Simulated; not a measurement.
# Eu3HgCo, r2SCAN +U: a self-consistent calculation at fixed positions

Program: an electronic-structure code (development build), plane waves with its own PAW datasets. The cell is disordered. It was generated, and needn't be a real material.

## Input

Lengths are in Å, energies in eV and positions fractional. Keys for the starting density, mixing and convergence are left out.

```yaml
crystal:
  lattice:
    - [4.358746, 0.252308, -2.570231]
    - [0.018099, 5.557762, -0.150453]
    - [0.473332, -0.021184, 5.268008]
  atoms:
    - { symbol: Eu, position: [0.247944, 0.014731, 0.487243] }
    - { symbol: Eu, position: [0.674677, 0.648621, 0.939345] }
    - { symbol: Eu, position: [0.691678, 0.330084, 0.427901] }
    - { symbol: Hg, position: [0.163276, 0.171683, 0.958724] }
    - { symbol: Co, position: [0.177266, 0.531488, 0.434255] }
kpoints:
  mp_grid: { grid: [4, 3, 4], shift: [0.0, 0.5, 0.5] }
magnetization:
  spin_polarized: false
scf:
  occupations: { method: fermi_dirac }
hamiltonian:
  pseudopotentials: { kind: paw }
  xc: r2scan
  hubbard:
    projectors: all-electron-ortho-atomic
    sites:
      - { species: Co, l: d, u_eff: 3.11 }
      - { species: Eu, l: f, u_eff: 6.19 }
basis:
  ecutwfc: 500
```

## Result

- Free energy: -45270.3274 eV per cell, -9054.0655 eV per atom (its zero depends on the PAW datasets)
- Energy extrapolated to zero smearing: -45270.2602 eV per cell
- Valence electrons: 88
- k-points at the start of the run: 24
- Spin: not polarised

Electrons near each atom are the smooth valence density's integral over a sphere (radii in Å: Eu 1.40, Hg 1.40, Co 1.39). The spheres may overlap, only waves up to 11 Å⁻¹ are summed, and the values aren't ionic charges.

| Atom | Electrons |
|---|---|
| Eu 1 | 14.83 |
| Eu 2 | 14.63 |
| Eu 3 | 14.86 |
| Hg 4 | 18.81 |
| Co 5 | 16.70 |

Eigenvalues of the Hubbard occupation matrices (for one spin):

- Eu 1 4f: 0.01 0.01 0.01 0.02 1.00 1.00 1.00
- Eu 2 4f: 0.00 0.01 0.01 0.02 1.00 1.00 1.00
- Eu 3 4f: 0.00 0.01 0.01 0.02 1.00 1.00 1.00
- Co 5 3d: 0.72 0.75 0.79 0.88 0.89

Long-wave Fourier components of the smooth valence density, as its integral over the cell times exp(-iG·r), in electrons:

| h k l | d, Å | Re | Im |
|---|---|---|---|
| 0 1 0 | 5.548 | -8.22 | -14.5 |
| 0 0 1 | 4.779 | -10.6 | -3.77 |
| 1 0 0 | 4.570 | 4.78 | -16.8 |
| 1 0 -1 | 4.364 | 2.43 | 11.8 |
| 1 1 0 | 3.634 | -5.71 | -21.3 |
| 0 1 -1 | 3.625 | 10.1 | -3.14 |
| 0 1 1 | 3.616 | 3.59 | 9.36 |
| 1 1 -1 | 3.532 | -27.4 | -14.1 |
| 1 -1 0 | 3.429 | 10.2 | -8.84 |
| 1 -1 -1 | 3.336 | 34.4 | -6.70 |
| 0 2 0 | 2.774 | 5.96 | -16.9 |
| 1 0 1 | 2.765 | -1.83 | 8.24 |
| 1 0 -2 | 2.629 | 1.45 | -15.1 |
| 2 0 -1 | 2.524 | 11.6 | -4.90 |

This state isn't known to be the ground state.
